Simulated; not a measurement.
# PrNaSe2, a composed functional: a self-consistent calculation at fixed positions

Program: an electronic-structure code (development build), plane waves with its own PAW datasets. The cell is a known structure type with other elements put in, at an estimated volume. It was generated, and needn't be a real material.

## Input

Lengths are in Å, energies in eV and positions fractional. Keys for the starting density, mixing and convergence are left out.

```yaml
crystal:
  lattice:
    - [4.07702, 0.0, 0.0]
    - [-2.03851, 3.530805, 0.0]
    - [0.0, -2.353866, 6.933177]
  atoms:
    - { symbol: Pr, position: [0.5, 0.0, 0.5] }
    - { symbol: Na, position: [0.0, 0.0, 0.0] }
    - { symbol: Se, position: [0.24146, 0.48292, 0.72438] }
    - { symbol: Se, position: [0.75854, 0.51708, 0.27562] }
kpoints:
  mp_grid: { grid: [5, 5, 3], shift: [0.0, 0.5, 0.5] }
magnetization:
  spin_polarized: false
scf:
  occupations: { method: cold, width: 0.024 }
  lower_state_search: standard
hamiltonian:
  pseudopotentials: { kind: paw }
  xc: { exchange: r2scan, correlation: pbesol }
basis:
  ecutwfc: 500
```

## Result

- Free energy: -19423.9982 eV per cell, -4855.9995 eV per atom (its zero depends on the PAW datasets)
- Energy extrapolated to zero smearing: -19423.9982 eV per cell
- Valence electrons: 54
- k-points at the start of the run: 24
- Spin: not polarised

Electrons near each atom are the smooth valence density's integral over a sphere (radii in Å: Pr 1.40, Na 1.40, Se 1.40). The spheres may overlap, only waves up to 11 Å⁻¹ are summed, and the values aren't ionic charges.

| Atom | Electrons |
|---|---|
| Pr 1 | 10.45 |
| Na 2 | 8.23 |
| Se 3 | 15.25 |
| Se 4 | 15.25 |

Long-wave Fourier components of the smooth valence density, as its integral over the cell times exp(-iG·r), in electrons:

| h k l | d, Å | Re | Im |
|---|---|---|---|
| 0 0 1 | 6.933 | -7.23 | 0.00 |
| 1 0 0 | 3.481 | 1.60 | 0.00 |
| 1 -1 0 | 3.481 | 1.60 | 0.00 |
| 0 1 -1 | 3.481 | 1.60 | 0.00 |
| 0 0 2 | 3.467 | -8.97 | 0.00 |
| 0 1 0 | 3.343 | -9.97 | 0.00 |
| 1 0 -1 | 3.343 | -9.97 | 0.00 |
| 1 -1 1 | 3.343 | -9.97 | 0.00 |
| 0 1 -2 | 2.921 | 33.0 | 0.00 |
| 1 0 1 | 2.921 | 33.0 | 0.00 |
| 1 -1 -1 | 2.921 | 33.0 | 0.00 |
| 0 1 1 | 2.692 | 7.01 | 0.00 |
| 1 0 -2 | 2.692 | 7.01 | 0.00 |
| 1 -1 2 | 2.692 | 7.01 | 0.00 |

This state isn't known to be the ground state.
